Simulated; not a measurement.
# Hf2Si4, r2SCAN: a self-consistent calculation at fixed positions

Program: an electronic-structure code (development build), plane waves with its own PAW datasets. The cell is a known structure type with other elements put in, at an estimated volume. It was generated, and needn't be a real material.

## Input

Lengths are in Å, energies in eV and positions fractional. Keys for the starting density, mixing and convergence are left out.

```yaml
crystal:
  lattice:
    - [3.737078, 0.0, 0.0]
    - [1.868539, -7.348, 0.0]
    - [0.0, 0.0, -3.702209]
  atoms:
    - { symbol: Hf, position: [0.106, 0.788, 0.75] }
    - { symbol: Hf, position: [0.894, 0.212, 0.25] }
    - { symbol: Si, position: [0.75, 0.5, 0.75] }
    - { symbol: Si, position: [0.25, 0.5, 0.25] }
    - { symbol: Si, position: [0.441, 0.118, 0.75] }
    - { symbol: Si, position: [0.559, 0.882, 0.25] }
kpoints:
  mp_grid: { grid: [5, 3, 5], shift: [0.0, 0.0, 0.5] }
magnetization:
  spin_polarized: false
scf:
  occupations: { method: fermi_dirac, width: 0.0114 }
  lower_state_search: "off"
hamiltonian:
  pseudopotentials: { kind: paw }
  xc: r2scan
basis:
  ecutwfc: 500
```

## Result

- Free energy: -34025.5651 eV per cell, -5670.9275 eV per atom (its zero depends on the PAW datasets)
- Energy extrapolated to zero smearing: -34025.5648 eV per cell
- Valence electrons: 68
- k-points at the start of the run: 24
- Spin: not polarised

Electrons near each atom are the smooth valence density's integral over a sphere (radii in Å: Hf 1.40, Si 1.40). The spheres may overlap, only waves up to 11 Å⁻¹ are summed, and the values aren't ionic charges.

| Atom | Electrons |
|---|---|
| Hf 1 | 24.10 |
| Hf 2 | 24.10 |
| Si 3 | 3.43 |
| Si 4 | 3.43 |
| Si 5 | 3.54 |
| Si 6 | 3.54 |

Long-wave Fourier components of the smooth valence density, as its integral over the cell times exp(-iG·r), in electrons:

| h k l | d, Å | Re | Im |
|---|---|---|---|
| 0 1 0 | 7.348 | 9.63 | 0.00 |
| 0 2 0 | 3.674 | -31.1 | 0.00 |
| 1 0 0 | 3.622 | 27.4 | 0.00 |
| 1 1 0 | 3.622 | 27.4 | 0.00 |
| 0 1 1 | 3.306 | -34.0 | 0.00 |
| 0 1 -1 | 3.306 | 34.0 | 0.00 |
| 1 2 0 | 2.971 | -15.3 | 0.00 |
| 1 -1 0 | 2.971 | -15.3 | 0.00 |
| 0 2 1 | 2.608 | -13.0 | 0.00 |
| 0 2 -1 | 2.608 | 13.0 | 0.00 |
| 1 0 1 | 2.589 | 18.5 | 0.00 |
| 1 0 -1 | 2.589 | -18.5 | 0.00 |
| 1 1 1 | 2.589 | -18.5 | 0.00 |
| 1 1 -1 | 2.589 | 18.5 | 0.00 |

This state isn't known to be the ground state.
